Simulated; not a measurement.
# Ir2CaSb2, PBE with spin-orbit coupling: a self-consistent calculation at fixed positions

Program: an electronic-structure code (development build), plane waves with its own PAW datasets. The cell is a known structure type with other elements put in, then strained and with its atoms displaced. It was generated, and needn't be a real material.

## Input

Lengths are in Å, energies in eV and positions fractional. Keys for the starting density, mixing and convergence are left out.

```yaml
crystal:
  lattice:
    - [4.61062, 0.003791, -0.035209]
    - [-2.302027, 3.853747, 0.041521]
    - [-0.059175, 0.046415, 7.637784]
  atoms:
    - { symbol: Ir, position: [0.329424, 0.561038, 0.616625], spin: 1, spin_axis: [-0.00775, 0.00608, 0.99995] }
    - { symbol: Ir, position: [0.67943, 0.356324, 0.338008], spin: 1, spin_axis: [-0.00775, 0.00608, 0.99995] }
    - { symbol: Ca, position: [0.042728, 0.976689, 0.980825] }
    - { symbol: Sb, position: [0.348043, 0.793479, 0.250023] }
    - { symbol: Sb, position: [0.63072, 0.315824, 0.693028] }
kpoints:
  mp_grid: { grid: [5, 5, 3], shift: [0.5, 0.5, 0.0] }
magnetization:
  noncollinear: true
  spin_orbit: true
scf:
  occupations: { method: fermi_dirac }
hamiltonian:
  pseudopotentials: { kind: paw_fr }
  xc: pbe
basis:
  ecutwfc: 420
```

## Result

- Free energy: -38723.1416 eV per cell, -7744.6283 eV per atom (its zero depends on the PAW datasets)
- Energy extrapolated to zero smearing: -38723.0819 eV per cell
- Valence electrons: 74
- k-points at the start of the run: 75
- Spin: spinor wavefunctions, with every site's spin moment under 0.01 μB

Electrons near each atom are the smooth valence density's integral over a sphere (radii in Å: Ir 1.40, Ca 1.40, Sb 1.40). The spheres may overlap, only waves up to 11 Å⁻¹ are summed, and the values aren't ionic charges.

| Atom | Electrons |
|---|---|
| Ir 1 | 15.95 |
| Ir 2 | 15.96 |
| Ca 3 | 8.38 |
| Sb 4 | 13.40 |
| Sb 5 | 13.46 |

Long-wave Fourier components of the smooth valence density, as its integral over the cell times exp(-iG·r), in electrons:

| h k l | d, Å | Re | Im |
|---|---|---|---|
| 0 0 1 | 7.637 | -15.8 | -2.64 |
| 1 0 0 | 3.960 | -18.3 | -2.42 |
| 1 -1 0 | 3.954 | -12.2 | -7.73 |
| 0 1 0 | 3.855 | -13.6 | -3.60 |
| 0 0 2 | 3.818 | -16.3 | -6.59 |
| 1 -1 -1 | 3.539 | 12.8 | -14.1 |
| 1 0 -1 | 3.526 | 14.3 | -2.85 |
| 1 0 1 | 3.506 | 15.6 | -1.61 |
| 1 -1 1 | 3.483 | 4.43 | 9.15 |
| 0 1 1 | 3.459 | 26.2 | -1.08 |
| 0 1 -1 | 3.425 | 11.2 | 12.3 |
| 1 -1 -2 | 2.774 | 5.05 | 6.97 |
| 1 0 -2 | 2.758 | 26.1 | -9.37 |
| 1 0 2 | 2.739 | 4.23 | 2.07 |

This state isn't known to be the ground state.
